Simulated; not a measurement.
# C4O4, a composed functional: a self-consistent calculation at fixed positions

Program: an electronic-structure code (development build), plane waves with its own PAW datasets. The cell is strained, with displaced atoms. It was generated, and needn't be a real material.

## Input

Lengths are in Å, energies in eV and positions fractional. Keys for the starting density, mixing and convergence are left out.

```yaml
crystal:
  lattice:
    - [5.54111264, -0.00217711, 0.01366782]
    - [-0.00217711, 5.55616113, 0.00407049]
    - [0.01366782, 0.00407049, 5.54090156]
  atoms:
    - { symbol: C, position: [0.9594286, 0.97714969, 0.96721163] }
    - { symbol: C, position: [0.56243557, 0.04989801, 0.47809607] }
    - { symbol: C, position: [0.45095513, 0.54553719, 0.05468719] }
    - { symbol: C, position: [0.05428546, 0.43571048, 0.51288819] }
    - { symbol: O, position: [0.0744939, 0.04138014, 0.05495354] }
    - { symbol: O, position: [0.42922461, 0.94313188, 0.56153361] }
    - { symbol: O, position: [0.55006078, 0.43951791, 0.93360468] }
    - { symbol: O, position: [0.93813905, 0.57435614, 0.43018725] }
kpoints:
  mp_grid: { grid: [3, 3, 3], shift: [0.5, 0.0, 0.5] }
magnetization:
  spin_polarized: false
scf:
  occupations: { method: cold, width: 0.1182 }
  lower_state_search: "off"
hamiltonian:
  pseudopotentials: { kind: paw }
  xc: { exchange: { rpbe: 0.18, pbe: 0.82 }, correlation: pbesol }
basis:
  ecutwfc: 420
```

## Result

- Free energy: -3269.0267 eV per cell, -408.6283 eV per atom (its zero depends on the PAW datasets)
- Energy extrapolated to zero smearing: -3269.0267 eV per cell
- Valence electrons: 40
- k-points at the start of the run: 14
- Spin: not polarised

Electrons near each atom are the smooth valence density's integral over a sphere (radii in Å: C 1.06, O 0.95). The spheres may overlap, only waves up to 11 Å⁻¹ are summed, and the values aren't ionic charges.

| Atom | Electrons |
|---|---|
| C 1 | 6.33 |
| C 2 | 5.22 |
| C 3 | 5.25 |
| C 4 | 4.89 |
| O 5 | 6.58 |
| O 6 | 6.16 |
| O 7 | 6.17 |
| O 8 | 6.05 |

Long-wave Fourier components of the smooth valence density, as its integral over the cell times exp(-iG·r), in electrons:

| h k l | d, Å | Re | Im |
|---|---|---|---|
| 0 1 0 | 5.556 | 0.77 | 0.05 |
| 1 0 0 | 5.541 | -0.07 | -0.98 |
| 0 0 1 | 5.541 | -0.11 | -0.50 |
| 1 0 1 | 3.928 | -0.08 | -5.46 |
| 0 1 1 | 3.926 | 0.98 | -2.13 |
| 1 -1 0 | 3.925 | 0.86 | -4.21 |
| 1 1 0 | 3.922 | 0.85 | -3.16 |
| 0 1 -1 | 3.921 | -0.60 | -4.33 |
| 1 0 -1 | 3.908 | 0.03 | 4.24 |
| 1 1 1 | 3.208 | 22.9 | 0.80 |
| 1 -1 1 | 3.207 | 22.1 | -0.69 |
| 1 -1 -1 | 3.199 | 22.4 | 0.04 |
| 1 1 -1 | 3.194 | 22.3 | -1.25 |
| 0 2 0 | 2.778 | 18.7 | -0.10 |

This state isn't known to be the ground state.
